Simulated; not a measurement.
# S4Br4Sb4, a composed functional: a self-consistent calculation at fixed positions

Program: an electronic-structure code (development build), plane waves with its own PAW datasets. The cell is a known structure type with other elements put in, at an estimated volume, with no exact symmetry. It was generated, and needn't be a real material.

## Input

Lengths are in Å, energies in eV and positions fractional. Keys for the starting density, mixing and convergence are left out.

```yaml
crystal:
  lattice:
    - [8.32423936, 0.00040511, -0.00046928]
    - [0.00047931, 9.83881099, -0.00195736]
    - [-0.00022562, -0.00079718, 4.00852637]
  atoms:
    - { symbol: S, position: [0.832686, 0.101602, 0.282497] }
    - { symbol: S, position: [0.18145, 0.938672, 0.754777] }
    - { symbol: S, position: [0.331173, 0.412249, 0.235808] }
    - { symbol: S, position: [0.685076, 0.594048, 0.726006] }
    - { symbol: Br, position: [0.501344, 0.839215, 0.211047] }
    - { symbol: Br, position: [0.484066, 0.176186, 0.722839] }
    - { symbol: Br, position: [0.02571, 0.643826, 0.288597] }
    - { symbol: Br, position: [0.992782, 0.346003, 0.731173] }
    - { symbol: Sb, position: [0.106626, 0.134278, 0.290488] }
    - { symbol: Sb, position: [0.861623, 0.843414, 0.778479] }
    - { symbol: Sb, position: [0.632592, 0.325699, 0.279454] }
    - { symbol: Sb, position: [0.383722, 0.666175, 0.768024] }
kpoints:
  mp_grid: { grid: [2, 2, 5], shift: [0.5, 0.5, 0.0] }
magnetization:
  spin_polarized: false
scf:
  occupations: { method: fermi_dirac }
  lower_state_search: "off"
hamiltonian:
  pseudopotentials: { kind: paw }
  xc: { exchange: r2scan, correlation: pbe }
basis:
  ecutwfc: 500
```

## Result

- Free energy: -40789.5204 eV per cell, -3399.1267 eV per atom (its zero depends on the PAW datasets)
- Energy extrapolated to zero smearing: -40789.5140 eV per cell
- Valence electrons: 112
- k-points at the start of the run: 10
- Spin: not polarised

Electrons near each atom are the smooth valence density's integral over a sphere (radii in Å: S 1.32, Br 1.40, Sb 1.40). The spheres may overlap, only waves up to 11 Å⁻¹ are summed, and the values aren't ionic charges.

| Atom | Electrons |
|---|---|
| S 1 | 5.37 |
| S 2 | 5.17 |
| S 3 | 5.12 |
| S 4 | 5.17 |
| Br 5 | 6.11 |
| Br 6 | 6.10 |
| Br 7 | 5.98 |
| Br 8 | 6.05 |
| Sb 9 | 12.88 |
| Sb 10 | 12.58 |
| Sb 11 | 12.72 |
| Sb 12 | 12.71 |

Long-wave Fourier components of the smooth valence density, as its integral over the cell times exp(-iG·r), in electrons:

| h k l | d, Å | Re | Im |
|---|---|---|---|
| 0 1 0 | 9.839 | 2.40 | -0.77 |
| 1 0 0 | 8.324 | 0.34 | 1.60 |
| 1 1 0 | 6.355 | 16.9 | -2.40 |
| 1 -1 0 | 6.355 | 13.8 | 1.29 |
| 0 2 0 | 4.919 | -18.3 | -2.49 |
| 1 2 0 | 4.235 | -9.32 | -7.39 |
| 1 -2 0 | 4.235 | 22.8 | -2.36 |
| 2 0 0 | 4.162 | 8.66 | 0.79 |
| 0 0 1 | 4.008 | -3.63 | 0.45 |
| 2 1 0 | 3.833 | -25.9 | -3.10 |
| 2 -1 0 | 3.833 | 25.4 | 0.82 |
| 0 1 -1 | 3.713 | 27.7 | 8.12 |
| 0 1 1 | 3.712 | -27.1 | 6.01 |
| 1 0 -1 | 3.612 | -2.29 | 1.44 |

This state isn't known to be the ground state.
